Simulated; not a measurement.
# As2BaGa2, a composed functional: a self-consistent calculation at fixed positions

Program: an electronic-structure code (development build), plane waves with its own PAW datasets. The cell is a known structure type with other elements put in, at an estimated volume. It was generated, and needn't be a real material.

## Input

Lengths are in Å, energies in eV and positions fractional. Keys for the starting density, mixing and convergence are left out.

```yaml
crystal:
  lattice:
    - [2.469999, 4.278162, 0.0]
    - [-2.469999, 4.278162, 0.0]
    - [0.0, 0.0, 5.344157]
  atoms:
    - { symbol: As, position: [0.3333, 0.3334, 0.1232] }
    - { symbol: As, position: [0.6667, 0.6666, 0.8768] }
    - { symbol: Ba, position: [0.0, 0.0, 0.0] }
    - { symbol: Ga, position: [0.3333, 0.3334, 0.468] }
    - { symbol: Ga, position: [0.6667, 0.6666, 0.532] }
kpoints:
  mp_grid: { grid: [4, 4, 4], shift: [0.0, 0.0, 0.0] }
magnetization:
  spin_polarized: false
scf:
  occupations: { method: fermi_dirac, width: 0.0379 }
  lower_state_search: "off"
hamiltonian:
  pseudopotentials: { kind: paw }
  xc:
    exchange: { pbe: { weight: 1.0, kappa: 0.948, mu: 0.1671 } }
    correlation: pbe
basis:
  ecutwfc: 420
```

## Result

- Free energy: -23073.3967 eV per cell, -4614.6793 eV per atom (its zero depends on the PAW datasets)
- Energy extrapolated to zero smearing: -23073.3901 eV per cell
- Valence electrons: 66
- k-points at the start of the run: 24
- Spin: not polarised

Electrons near each atom are the smooth valence density's integral over a sphere (radii in Å: As 1.40, Ba 1.40, Ga 1.40). The spheres may overlap, only waves up to 11 Å⁻¹ are summed, and the values aren't ionic charges.

| Atom | Electrons |
|---|---|
| As 1 | 14.84 |
| As 2 | 14.84 |
| Ba 3 | 7.55 |
| Ga 4 | 12.83 |
| Ga 5 | 12.83 |

Long-wave Fourier components of the smooth valence density, as the integral over the cell of the density times exp(-iG·r), in electrons:

| h k l | d, Å | Re | Im |
|---|---|---|---|
| 0 0 1 | 5.344 | 3.35 | 0.00 |
| 0 1 0 | 4.278 | -17.2 | 0.00 |
| 1 0 0 | 4.278 | -17.2 | 0.00 |
| 1 1 0 | 4.278 | -17.2 | 0.00 |
| 0 1 1 | 3.340 | -10.6 | 0.00 |
| 0 1 -1 | 3.340 | 22.3 | 0.00 |
| 1 0 1 | 3.340 | -10.6 | 0.00 |
| 1 0 -1 | 3.340 | 22.3 | 0.00 |
| 1 1 1 | 3.340 | 22.3 | 0.00 |
| 1 1 -1 | 3.340 | -10.6 | 0.00 |
| 0 0 2 | 2.672 | 18.4 | 0.00 |
| 1 2 0 | 2.470 | 35.6 | 0.00 |
| 1 -1 0 | 2.470 | 35.6 | 0.00 |
| 2 1 0 | 2.470 | 35.6 | 0.00 |

This state isn't known to be the ground state.
